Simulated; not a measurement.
# Ru2Au4Ge4, PBEsol with spin-orbit coupling: a self-consistent calculation at fixed positions

Program: an electronic-structure code (development build), plane waves with its own PAW datasets. The cell is a known structure type with other elements put in, then strained and with its atoms displaced. It was generated, and needn't be a real material.

## Input

Lengths are in Å, energies in eV and positions fractional. Keys for the starting density, mixing and convergence are left out.

```yaml
crystal:
  lattice:
    - [4.187874, -0.007615, 0.00644]
    - [-0.007615, 4.190045, 0.005229]
    - [0.015064, 0.012231, 9.765848]
  atoms:
    - { symbol: Ru, position: [0.171052, 0.257624, 0.727928] }
    - { symbol: Ru, position: [0.776942, 0.787612, 0.263018] }
    - { symbol: Au, position: [0.28723, 0.264411, 0.154907] }
    - { symbol: Au, position: [0.811161, 0.7553, 0.889866] }
    - { symbol: Au, position: [0.798105, 0.219975, 0.499469] }
    - { symbol: Au, position: [0.221542, 0.750878, 0.482556] }
    - { symbol: Ge, position: [0.281482, 0.215483, 0.392365] }
    - { symbol: Ge, position: [0.758869, 0.768665, 0.623651] }
    - { symbol: Ge, position: [0.780778, 0.235066, 0.984498] }
    - { symbol: Ge, position: [0.285107, 0.74136, 0.007321] }
kpoints:
  mp_grid: { grid: [4, 4, 2], shift: [0.5, 0.0, 0.5] }
magnetization:
  noncollinear: true
  spin_orbit: true
scf:
  occupations: { method: fermi_dirac, width: 0.0908 }
hamiltonian:
  pseudopotentials: { kind: paw_fr }
  xc: pbesol
basis:
  ecutwfc: 420
```

## Result

- Free energy: -80816.5662 eV per cell, -8081.6566 eV per atom (its zero depends on the PAW datasets)
- Energy extrapolated to zero smearing: -80816.4514 eV per cell
- Valence electrons: 164
- k-points at the start of the run: 16
- Spin: spinor wavefunctions, with every site's spin moment under 0.01 μB

Electrons near each atom are the smooth valence density's integral over a sphere (radii in Å: Ru 1.40, Au 1.40, Ge 1.40). The spheres may overlap, only waves up to 11 Å⁻¹ are summed, and the values aren't ionic charges.

| Atom | Electrons |
|---|---|
| Ru 1 | 14.74 |
| Ru 2 | 14.72 |
| Au 3 | 18.14 |
| Au 4 | 18.40 |
| Au 5 | 18.43 |
| Au 6 | 18.41 |
| Ge 7 | 14.16 |
| Ge 8 | 13.46 |
| Ge 9 | 13.40 |
| Ge 10 | 13.34 |

Long-wave Fourier components of the smooth valence density, as its integral over the cell times exp(-iG·r), in electrons:

| h k l | d, Å | Re | Im |
|---|---|---|---|
| 0 0 1 | 9.766 | -8.56 | -3.86 |
| 0 0 2 | 4.883 | 28.6 | 3.77 |
| 0 1 0 | 4.190 | 8.47 | 0.18 |
| 1 0 0 | 4.188 | 15.0 | 0.46 |
| 0 1 1 | 3.854 | -14.4 | 1.69 |
| 1 0 1 | 3.853 | -19.6 | 15.1 |
| 0 1 -1 | 3.847 | 3.31 | 6.49 |
| 1 0 -1 | 3.845 | 10.8 | -7.67 |
| 0 0 3 | 3.255 | -4.60 | 4.34 |
| 0 1 2 | 3.184 | -6.37 | 8.15 |
| 1 0 2 | 3.184 | -6.55 | 7.79 |
| 0 1 -2 | 3.176 | 10.0 | 1.80 |
| 1 0 -2 | 3.174 | 7.64 | -1.60 |
| 1 -1 0 | 2.967 | 18.3 | 5.42 |

This state isn't known to be the ground state.
